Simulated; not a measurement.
# Eu2As2Ni2, PBE: a self-consistent calculation at fixed positions

Program: an electronic-structure code (development build), plane waves with its own PAW datasets. The cell is a known structure type with other elements put in, at an estimated volume. It was generated, and needn't be a real material.

## Input

Lengths are in Å, energies in eV and positions fractional. Keys for the starting density, mixing and convergence are left out.

```yaml
crystal:
  lattice:
    - [2.170593, 3.759577, 0.0]
    - [-2.170593, 3.759577, 0.0]
    - [0.0, 0.0, 7.79318]
  atoms:
    - { symbol: Eu, position: [0.0, 0.0, 0.0] }
    - { symbol: Eu, position: [0.0, 0.0, 0.5] }
    - { symbol: As, position: [0.3333, 0.3334, 0.25] }
    - { symbol: As, position: [0.6666, 0.6667, 0.75] }
    - { symbol: Ni, position: [0.3333, 0.3334, 0.75] }
    - { symbol: Ni, position: [0.6666, 0.6667, 0.25] }
kpoints:
  mp_grid: { grid: [5, 5, 3], shift: [0.0, 0.0, 0.0] }
magnetization:
  spin_polarized: false
scf:
  occupations: { method: fermi_dirac }
  lower_state_search: "off"
hamiltonian:
  pseudopotentials: { kind: paw }
  xc: pbe
basis:
  ecutwfc: 420
```

## Result

- Free energy: -38916.9424 eV per cell, -6486.1571 eV per atom (its zero depends on the PAW datasets)
- Energy extrapolated to zero smearing: -38916.0756 eV per cell
- Valence electrons: 100
- k-points at the start of the run: 18
- Spin: not polarised

Electrons near each atom are the smooth valence density's integral over a sphere (radii in Å: Eu 1.40, As 1.40, Ni 1.38). The spheres may overlap, only waves up to 11 Å⁻¹ are summed, and the values aren't ionic charges.

| Atom | Electrons |
|---|---|
| Eu 1 | 14.75 |
| Eu 2 | 14.75 |
| As 3 | 14.16 |
| As 4 | 14.16 |
| Ni 5 | 17.55 |
| Ni 6 | 17.55 |

Long-wave Fourier components of the smooth valence density, as its integral over the cell times exp(-iG·r), in electrons:

| h k l | d, Å | Re | Im |
|---|---|---|---|
| 0 0 2 | 3.897 | -30.1 | 0.00 |
| 0 1 0 | 3.760 | -3.59 | 0.01 |
| 1 0 0 | 3.760 | -3.59 | -0.01 |
| 1 1 0 | 3.760 | -3.57 | 0.00 |
| 0 1 1 | 3.386 | 6.11 | 0.00 |
| 0 1 -1 | 3.386 | -6.11 | 0.00 |
| 1 0 1 | 3.386 | 6.11 | 0.00 |
| 1 0 -1 | 3.386 | -6.11 | 0.00 |
| 1 1 1 | 3.386 | -6.11 | 0.00 |
| 1 1 -1 | 3.386 | 6.11 | 0.00 |
| 0 1 2 | 2.706 | 39.6 | -0.01 |
| 0 1 -2 | 2.706 | 39.6 | -0.01 |
| 1 0 2 | 2.706 | 39.6 | 0.01 |
| 1 0 -2 | 2.706 | 39.6 | 0.01 |

This state isn't known to be the ground state.
